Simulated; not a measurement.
# Cu2Ba2O4, r2SCAN: a self-consistent calculation at fixed positions

Program: an electronic-structure code (development build), plane waves with its own PAW datasets. The cell is a known structure type with other elements put in, at an estimated volume. It was generated, and needn't be a real material.

## Input

Lengths are in Å, energies in eV and positions fractional. Keys for the starting density, mixing and convergence are left out.

```yaml
crystal:
  lattice:
    - [4.44176825, 0.0, 0.0]
    - [2.22088463, -5.93877208, 0.0]
    - [0.0, 0.0, -5.49967075]
  atoms:
    - { symbol: Cu, position: [0.0059, 0.9882, 0.75] }
    - { symbol: Cu, position: [0.9941, 0.0118, 0.25] }
    - { symbol: Ba, position: [0.3005, 0.399, 0.75] }
    - { symbol: Ba, position: [0.6995, 0.601, 0.25] }
    - { symbol: O, position: [0.1049, 0.7902, 0.0] }
    - { symbol: O, position: [0.8951, 0.2098, 0.5] }
    - { symbol: O, position: [0.8951, 0.2098, 0.0] }
    - { symbol: O, position: [0.1049, 0.7902, 0.5] }
kpoints:
  mp_grid: { grid: [4, 3, 4], shift: [0.0, 0.5, 0.0] }
magnetization:
  spin_polarized: false
scf:
  occupations: { method: fermi_dirac }
  lower_state_search: "off"
hamiltonian:
  pseudopotentials: { kind: paw }
  xc: r2scan
basis:
  ecutwfc: 500
```

## Result

- Free energy: -27468.3399 eV per cell, -3433.5425 eV per atom (its zero depends on the PAW datasets)
- Energy extrapolated to zero smearing: -27468.2587 eV per cell
- Valence electrons: 82
- k-points at the start of the run: 21
- Spin: not polarised

Electrons near each atom are the smooth valence density's integral over a sphere (radii in Å: Cu 1.40, Ba 1.40, O 0.95). The spheres may overlap, only waves up to 11 Å⁻¹ are summed, and the values aren't ionic charges.

| Atom | Electrons |
|---|---|
| Cu 1 | 19.83 |
| Cu 2 | 19.83 |
| Ba 3 | 7.38 |
| Ba 4 | 7.38 |
| O 5 | 5.72 |
| O 6 | 5.72 |
| O 7 | 5.72 |
| O 8 | 5.72 |

Long-wave Fourier components of the smooth valence density, as the integral over the cell of the density times exp(-iG·r), in electrons:

| h k l | d, Å | Re | Im |
|---|---|---|---|
| 0 1 0 | 5.939 | 29.0 | 0.00 |
| 1 0 0 | 4.160 | 45.9 | 0.00 |
| 1 1 0 | 4.160 | 45.9 | 0.00 |
| 0 1 1 | 4.035 | 3.91 | 0.00 |
| 0 1 -1 | 4.035 | -3.91 | 0.00 |
| 1 0 1 | 3.318 | 8.93 | 0.00 |
| 1 0 -1 | 3.318 | -8.93 | 0.00 |
| 1 1 1 | 3.318 | -8.93 | 0.00 |
| 1 1 -1 | 3.318 | 8.93 | 0.00 |
| 0 2 0 | 2.969 | 14.4 | 0.00 |
| 1 2 0 | 2.955 | 26.6 | 0.00 |
| 1 -1 0 | 2.955 | 26.6 | 0.00 |
| 0 0 2 | 2.750 | -16.4 | 0.00 |
| 0 2 1 | 2.613 | -9.02 | 0.00 |

This state isn't known to be the ground state.
